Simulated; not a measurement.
# Tm2Tl2, PBE: a self-consistent calculation at fixed positions

Program: an electronic-structure code (development build), plane waves with its own PAW datasets. The cell is a known structure type with other elements put in, at an estimated volume. It was generated, and needn't be a real material.

## Input

Lengths are in Å, energies in eV and positions fractional. Keys for the starting density, mixing and convergence are left out.

```yaml
crystal:
  lattice:
    - [3.75168487, 3.75168487, 0.0]
    - [0.0, 3.75168487, 3.75168487]
    - [3.75168487, 0.0, 3.75168487]
  atoms:
    - { symbol: Tm, position: [0.25, 0.25, 0.25], spin: 2.0 }
    - { symbol: Tm, position: [0.75, 0.75, 0.75], spin: 2.0 }
    - { symbol: Tl, position: [0.0, 0.0, 0.0], spin: 0.0 }
    - { symbol: Tl, position: [0.5, 0.5, 0.5], spin: 0.0 }
kpoints:
  mp_grid: { grid: [4, 4, 4], shift: [0.0, 0.0, 0.0] }
magnetization:
  spin_polarized: true
scf:
  occupations: { method: fermi_dirac }
hamiltonian:
  pseudopotentials: { kind: paw }
  xc: pbe
basis:
  ecutwfc: 420
```

## Result

- Free energy: -48713.2352 eV per cell, -12178.3088 eV per atom (its zero depends on the PAW datasets)
- Energy extrapolated to zero smearing: -48712.9984 eV per cell
- Valence electrons: 72
- k-points at the start of the run: 36 (the crystal's symmetry wasn't imposed)
- Spin: collinear
- Total spin moment of the cell: about 0.0 μB

Electrons near each atom are the smooth valence density's integral over a sphere (radii in Å: Tm 1.40, Tl 1.40). The spheres may overlap, only waves up to 11 Å⁻¹ are summed, and the values aren't ionic charges. The spin moments are the program's own, from other spheres that don't overlap.

| Atom | Electrons | Spin moment, μB |
|---|---|---|
| Tm 1 | 20.87 | 1.27 |
| Tm 2 | 20.87 | -1.27 |
| Tl 3 | 11.42 | 0.00 |
| Tl 4 | 11.42 | 0.00 |

Long-wave Fourier components of the smooth valence density, as its integral over the cell times exp(-iG·r), in electrons:

| h k l | d, Å | Re | Im |
|---|---|---|---|
| 1 0 1 | 3.752 | -18.1 | 0.00 |
| 0 1 1 | 3.752 | -18.1 | 0.00 |
| 1 1 0 | 3.752 | -18.1 | 0.00 |
| 0 1 -1 | 2.653 | 41.1 | 0.00 |
| 1 0 -1 | 2.653 | 41.1 | 0.00 |
| 1 1 2 | 2.653 | 41.1 | 0.00 |
| 1 -1 0 | 2.653 | 41.1 | 0.00 |
| 2 1 1 | 2.653 | 41.1 | 0.00 |
| 1 2 1 | 2.653 | 41.1 | 0.00 |
| 2 0 0 | 2.166 | -16.6 | 0.00 |
| 2 2 2 | 2.166 | -16.6 | 0.00 |
| 0 0 2 | 2.166 | -16.6 | 0.00 |
| 0 2 0 | 2.166 | -16.6 | 0.00 |
| 2 0 2 | 1.876 | 28.4 | 0.00 |

A later search on this cell and these settings reached a state 1.3 meV per atom lower, so the state above isn't the ground state. An open f shell has many self-consistent states, and a run often ends in a higher one.
